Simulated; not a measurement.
# O3Se2Pt2La2, r2SCAN: a self-consistent calculation at fixed positions

Program: an electronic-structure code (development build), plane waves with its own PAW datasets. The cell is a known structure type with other elements put in, then strained and with its atoms displaced. It was generated, and needn't be a real material.

## Input

Lengths are in Å, energies in eV and positions fractional. Keys for the starting density, mixing and convergence are left out.

```yaml
crystal:
  lattice:
    - [0.028549, 4.145385, -0.016902]
    - [4.106732, 0.028549, 0.005635]
    - [2.054888, 2.125217, -9.613236]
  atoms:
    - { symbol: O, position: [0.236422, 0.754655, 0.496734] }
    - { symbol: O, position: [0.752495, 0.226532, 0.505619] }
    - { symbol: O, position: [0.492721, 0.50172, 0.001405] }
    - { symbol: Se, position: [0.117251, 0.099588, 0.816652] }
    - { symbol: Se, position: [0.915822, 0.897715, 0.180945] }
    - { symbol: Pt, position: [0.975944, 0.482091, 0.004953] }
    - { symbol: Pt, position: [0.506718, 0.017421, 0.986387] }
    - { symbol: La, position: [0.680416, 0.666731, 0.645453] }
    - { symbol: La, position: [0.305754, 0.297227, 0.372642] }
kpoints:
  mp_grid: { grid: [5, 5, 2], shift: [0.5, 0.0, 0.5] }
magnetization:
  spin_polarized: false
scf:
  occupations: { method: fermi_dirac }
  lower_state_search: "off"
hamiltonian:
  pseudopotentials: { kind: paw }
  xc: r2scan
basis:
  ecutwfc: 500
```

## Result

- Free energy: -50272.5328 eV per cell, -5585.8370 eV per atom (its zero depends on the PAW datasets)
- Energy extrapolated to zero smearing: -50272.4641 eV per cell
- Valence electrons: 108
- k-points at the start of the run: 25
- Spin: not polarised

Electrons near each atom are the smooth valence density's integral over a sphere (radii in Å: O 0.95, Se 1.40, Pt 1.40, La 1.40). The spheres may overlap, only waves up to 11 Å⁻¹ are summed, and the values aren't ionic charges.

| Atom | Electrons |
|---|---|
| O 1 | 5.71 |
| O 2 | 5.70 |
| O 3 | 5.77 |
| Se 4 | 15.17 |
| Se 5 | 15.10 |
| Pt 6 | 17.14 |
| Pt 7 | 17.15 |
| La 8 | 8.13 |
| La 9 | 8.19 |

Long-wave Fourier components of the smooth valence density, as its integral over the cell times exp(-iG·r), in electrons:

| h k l | d, Å | Re | Im |
|---|---|---|---|
| 0 0 1 | 9.607 | 28.0 | 1.76 |
| 0 0 2 | 4.804 | 25.4 | 1.28 |
| 1 0 1 | 4.059 | 10.9 | -1.24 |
| 1 0 0 | 4.045 | 11.2 | 0.02 |
| 0 1 0 | 4.018 | 11.7 | -3.22 |
| 0 1 1 | 4.013 | 11.5 | -1.28 |
| 1 0 2 | 3.493 | 3.99 | -1.10 |
| 1 0 -1 | 3.467 | -0.57 | 5.00 |
| 0 1 -1 | 3.461 | -1.66 | -2.57 |
| 0 1 2 | 3.453 | 3.05 | 0.25 |
| 0 0 3 | 3.202 | 3.03 | 0.15 |
| 1 1 1 | 2.938 | 3.13 | -3.54 |
| 1 -1 0 | 2.897 | 2.96 | -3.55 |
| 1 0 3 | 2.829 | -30.8 | 0.64 |

This state isn't known to be the ground state.
